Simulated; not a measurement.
# SnTe, a composed functional: a self-consistent calculation at fixed positions

Program: an electronic-structure code (development build), plane waves with its own PAW datasets. The cell matches entry 4031692 of the Crystallography Open Database, at 0.981 times its volume per atom.

## Input

Lengths are in Å, energies in eV and positions fractional. Keys for the starting density, mixing and convergence are left out.

```yaml
crystal:
  lattice:
    - [0.0, 3.140177, 3.140177]
    - [3.140177, 0.0, 3.140177]
    - [3.140177, 3.140177, 0.0]
  atoms:
    - { symbol: Sn, position: [0.0, 0.0, 0.0] }
    - { symbol: Te, position: [0.5, 0.5, 0.5] }
kpoints:
  mp_grid: { grid: [5, 5, 5], shift: [0.0, 0.0, 0.0] }
magnetization:
  spin_polarized: false
scf:
  occupations: { method: fermi_dirac }
  lower_state_search: "off"
hamiltonian:
  pseudopotentials: { kind: paw }
  xc: { exchange: { b88: 0.63, pbe: 0.37 }, correlation: pbe }
basis:
  ecutwfc: 420
```

## Result

- Free energy: -13030.7532 eV per cell, -6515.3766 eV per atom (its zero depends on the PAW datasets)
- Energy extrapolated to zero smearing: -13030.7506 eV per cell
- Valence electrons: 30
- k-points at the start of the run: 10
- Spin: not polarised

Electrons near each atom are the smooth valence density's integral over a sphere (radii in Å: Sn 1.40, Te 1.40). The spheres may overlap, only waves up to 11 Å⁻¹ are summed, and the values aren't ionic charges.

| Atom | Electrons |
|---|---|
| Sn 1 | 12.06 |
| Te 2 | 14.11 |

Long-wave Fourier components of the smooth valence density, as its integral over the cell times exp(-iG·r), in electrons:

| h k l | d, Å | Re | Im |
|---|---|---|---|
| 0 1 0 | 3.626 | -1.53 | 0.00 |
| 1 0 0 | 3.626 | -1.53 | 0.00 |
| 0 0 1 | 3.626 | -1.53 | 0.00 |
| 1 1 1 | 3.626 | -1.53 | 0.00 |
| 0 1 1 | 3.140 | 18.2 | 0.00 |
| 1 0 1 | 3.140 | 18.2 | 0.00 |
| 1 1 0 | 3.140 | 18.2 | 0.00 |
| 0 1 -1 | 2.220 | 12.8 | 0.00 |
| 1 0 -1 | 2.220 | 12.8 | 0.00 |
| 1 1 2 | 2.220 | 12.8 | 0.00 |
| 1 2 1 | 2.220 | 12.8 | 0.00 |
| 1 -1 0 | 2.220 | 12.8 | 0.00 |
| 2 1 1 | 2.220 | 12.8 | 0.00 |
| 0 2 1 | 1.894 | -0.66 | 0.00 |

This state isn't known to be the ground state.
